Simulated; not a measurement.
# Cu2O4Ca4Ge4, PBE: a self-consistent calculation at fixed positions

Program: an electronic-structure code (development build), plane waves with its own PAW datasets. The cell is a slab in vacuum. It was generated, and needn't be a real material.

## Input

Lengths are in Å, energies in eV and positions fractional. Keys for the starting density, mixing and convergence are left out.

```yaml
crystal:
  lattice:
    - [3.648137, 0.0, 0.0]
    - [1.666472, -8.366595, 0.0]
    - [0.0, 0.0, 20.1983804]
  atoms:
    - { symbol: Cu, position: [0.996089, 0.031509, 0.38089818] }
    - { symbol: Cu, position: [0.938883, 0.157609, 0.5528889] }
    - { symbol: O, position: [0.473913, 0.030684, 0.365583] }
    - { symbol: O, position: [0.456801, 0.161517, 0.54951805] }
    - { symbol: O, position: [0.962152, 0.105986, 0.45839043] }
    - { symbol: O, position: [0.884082, 0.200985, 0.64970369] }
    - { symbol: Ca, position: [0.352306, 0.272367, 0.44640895] }
    - { symbol: Ca, position: [0.276107, 0.376971, 0.62195188] }
    - { symbol: Ca, position: [0.544795, 0.91986, 0.47339815] }
    - { symbol: Ca, position: [0.413609, 0.055609, 0.65133254] }
    - { symbol: Ge, position: [0.15314, 0.72229, 0.4069935] }
    - { symbol: Ge, position: [0.072263, 0.834282, 0.58370149] }
    - { symbol: Ge, position: [0.880794, 0.375558, 0.34866746] }
    - { symbol: Ge, position: [0.828082, 0.481312, 0.51064411] }
kpoints:
  mp_grid: { grid: [5, 2, 1], shift: [0.5, 0.0, 0.0] }
magnetization:
  spin_polarized: false
scf:
  occupations: { method: fermi_dirac }
hamiltonian:
  pseudopotentials: { kind: paw }
  xc: pbe
basis:
  ecutwfc: 420
```

## Result

- Free energy: -39964.7913 eV per cell, -2854.6280 eV per atom (its zero depends on the PAW datasets)
- Energy extrapolated to zero smearing: -39964.6883 eV per cell
- Valence electrons: 158
- k-points at the start of the run: 6
- Spin: not polarised

Electrons near each atom are the smooth valence density's integral over a sphere (radii in Å: Cu 1.40, O 0.95, Ca 1.40, Ge 1.40). The spheres may overlap, only waves up to 11 Å⁻¹ are summed, and the values aren't ionic charges.

| Atom | Electrons |
|---|---|
| Cu 1 | 19.97 |
| Cu 2 | 19.79 |
| O 3 | 5.66 |
| O 4 | 5.82 |
| O 5 | 5.84 |
| O 6 | 5.70 |
| Ca 7 | 8.89 |
| Ca 8 | 8.60 |
| Ca 9 | 8.76 |
| Ca 10 | 8.86 |
| Ge 11 | 12.55 |
| Ge 12 | 12.69 |
| Ge 13 | 12.48 |
| Ge 14 | 12.71 |

Long-wave Fourier components of the smooth valence density, as its integral over the cell times exp(-iG·r), in electrons:

| h k l | d, Å | Re | Im |
|---|---|---|---|
| 0 0 1 | 20.198 | -128 | -7.27 |
| 0 0 2 | 10.099 | 57.7 | 9.02 |
| 0 1 0 | 8.367 | 33.6 | -34.3 |
| 0 1 1 | 7.730 | -21.5 | 26.5 |
| 0 1 -1 | 7.730 | -32.1 | 24.8 |
| 0 0 3 | 6.733 | 8.02 | -2.99 |
| 0 1 2 | 6.443 | 0.83 | -6.01 |
| 0 1 -2 | 6.443 | 19.3 | -8.82 |
| 0 1 3 | 5.245 | 18.8 | -9.58 |
| 0 1 -3 | 5.245 | -3.04 | -0.26 |
| 0 0 4 | 5.050 | -36.5 | -8.27 |
| 0 1 4 | 4.323 | -29.3 | 5.80 |
| 0 1 -4 | 4.323 | -8.42 | -1.13 |
| 0 2 0 | 4.183 | 5.27 | -5.60 |

This state isn't known to be the ground state.
